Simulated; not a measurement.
# Eu2F4, PBE: a self-consistent calculation at fixed positions

Program: an electronic-structure code (development build), plane waves with its own PAW datasets. The cell is strained, with displaced atoms. It was generated, and needn't be a real material.

## Input

Lengths are in Å, energies in eV and positions fractional. Keys for the starting density, mixing and convergence are left out.

```yaml
crystal:
  lattice:
    - [-2.875459, -0.00131, 2.852874]
    - [2.882858, -0.021817, 2.860274]
    - [-0.020506, 5.820842, -0.023127]
  atoms:
    - { symbol: Eu, position: [0.012819, 0.996772, 0.99367] }
    - { symbol: Eu, position: [0.501269, 0.521081, 0.498408] }
    - { symbol: F, position: [0.997049, 0.501246, 0.233454] }
    - { symbol: F, position: [0.49603, 0.01661, 0.751941] }
    - { symbol: F, position: [0.006739, 0.50803, 0.760628] }
    - { symbol: F, position: [0.488022, 0.012358, 0.241397] }
kpoints:
  mp_grid: { grid: [5, 5, 3], shift: [0.5, 0.0, 0.5] }
magnetization:
  spin_polarized: true
scf:
  occupations: { method: fermi_dirac }
hamiltonian:
  pseudopotentials: { kind: paw }
  xc: pbe
basis:
  ecutwfc: 420
```

## Result

- Free energy: -20777.7527 eV per cell, -3462.9588 eV per atom (its zero depends on the PAW datasets)
- Energy extrapolated to zero smearing: -20777.7301 eV per cell
- Valence electrons: 62
- k-points at the start of the run: 38
- Spin: collinear
- Total spin moment of the cell: about 14.0 μB

Electrons near each atom are the smooth valence density's integral over a sphere (radii in Å: Eu 1.40, F 0.96). The spheres may overlap, only waves up to 11 Å⁻¹ are summed, and the values aren't ionic charges. The spin moments are the program's own, from other spheres that don't overlap.

| Atom | Electrons | Spin moment, μB |
|---|---|---|
| Eu 1 | 14.89 | 6.64 |
| Eu 2 | 14.84 | 6.72 |
| F 3 | 6.72 | 0.00 |
| F 4 | 6.73 | 0.00 |
| F 5 | 6.73 | 0.00 |
| F 6 | 6.73 | 0.00 |

Long-wave Fourier components of the smooth valence density, as its integral over the cell times exp(-iG·r), in electrons:

| h k l | d, Å | Re | Im |
|---|---|---|---|
| 0 0 1 | 5.821 | 1.58 | 0.44 |
| 0 1 0 | 4.061 | 0.07 | 1.08 |
| 1 0 0 | 4.050 | -0.01 | -1.65 |
| 0 1 -1 | 3.347 | 20.9 | -1.73 |
| 1 0 -1 | 3.326 | 21.9 | -1.49 |
| 1 0 1 | 3.324 | 22.1 | -0.45 |
| 0 1 1 | 3.314 | 20.6 | -0.69 |
| 0 0 2 | 2.910 | -2.46 | 0.10 |
| 1 -1 0 | 2.879 | -2.67 | -1.48 |
| 1 1 0 | 2.857 | -2.77 | -1.00 |
| 1 -1 1 | 2.588 | -1.35 | -1.77 |
| 1 -1 -1 | 2.573 | -1.01 | -2.19 |
| 1 1 -1 | 2.572 | -0.23 | 0.45 |
| 1 1 1 | 2.556 | -2.03 | 0.99 |

This state isn't known to be the ground state.
